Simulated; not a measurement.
# Mn2Mg2O6, PBE: a self-consistent calculation at fixed positions

Program: an electronic-structure code (development build), plane waves with its own PAW datasets. The cell is disordered. It was generated, and needn't be a real material.

## Input

Lengths are in Å, energies in eV and positions fractional. Keys for the starting density, mixing and convergence are left out.

```yaml
crystal:
  lattice:
    - [5.114171, -0.676606, -1.30072]
    - [1.366461, 4.471303, 0.724092]
    - [0.025197, -0.096953, 4.580474]
  atoms:
    - { symbol: Mn, position: [0.425101, 0.293217, 0.826822] }
    - { symbol: Mn, position: [0.006051, 0.654984, 0.501686] }
    - { symbol: Mg, position: [0.660973, 0.732289, 0.961862] }
    - { symbol: Mg, position: [0.552002, 0.026692, 0.395618] }
    - { symbol: O, position: [0.878987, 0.352932, 0.832001] }
    - { symbol: O, position: [0.907869, 0.059866, 0.116597] }
    - { symbol: O, position: [0.187816, 0.977117, 0.988312] }
    - { symbol: O, position: [0.161729, 0.061774, 0.536424] }
    - { symbol: O, position: [0.632293, 0.473809, 0.474098] }
    - { symbol: O, position: [0.152112, 0.413492, 0.111086] }
kpoints:
  mp_grid: { grid: [4, 4, 4], shift: [0.5, 0.5, 0.5] }
magnetization:
  spin_polarized: false
scf:
  occupations: { method: fermi_dirac }
  lower_state_search: "off"
hamiltonian:
  pseudopotentials: { kind: paw }
  xc: pbe
basis:
  ecutwfc: 420
```

## Result

- Free energy: -15030.0084 eV per cell, -1503.0008 eV per atom (its zero depends on the PAW datasets)
- Energy extrapolated to zero smearing: -15029.7814 eV per cell
- Valence electrons: 86
- k-points at the start of the run: 32
- Spin: not polarised

Electrons near each atom are the smooth valence density's integral over a sphere (radii in Å: Mn 1.40, Mg 1.40, O 0.95). The spheres may overlap, only waves up to 11 Å⁻¹ are summed, and the values aren't ionic charges.

| Atom | Electrons |
|---|---|
| Mn 1 | 14.37 |
| Mn 2 | 14.15 |
| Mg 3 | 9.11 |
| Mg 4 | 9.09 |
| O 5 | 5.46 |
| O 6 | 5.45 |
| O 7 | 5.38 |
| O 8 | 5.40 |
| O 9 | 5.50 |
| O 10 | 5.40 |

Long-wave Fourier components of the smooth valence density, as its integral over the cell times exp(-iG·r), in electrons:

| h k l | d, Å | Re | Im |
|---|---|---|---|
| 1 0 0 | 5.105 | 1.48 | 0.17 |
| 0 1 0 | 4.630 | -1.05 | -5.76 |
| 0 0 1 | 4.388 | 0.14 | 6.36 |
| 1 0 -1 | 3.852 | -8.02 | 4.71 |
| 1 1 0 | 3.735 | -13.3 | 6.26 |
| 0 1 1 | 3.493 | 9.70 | -15.8 |
| 1 -1 0 | 3.188 | 5.34 | -14.1 |
| 1 -1 -1 | 3.005 | 4.07 | 7.81 |
| 1 0 1 | 2.971 | -1.98 | -5.88 |
| 0 1 -1 | 2.946 | -5.26 | 0.58 |
| 1 1 -1 | 2.919 | 2.21 | -8.21 |
| 1 1 1 | 2.774 | 2.61 | -6.99 |
| 2 0 0 | 2.552 | 12.5 | -9.25 |
| 2 0 -1 | 2.503 | -3.60 | 7.05 |

This state isn't known to be the ground state.
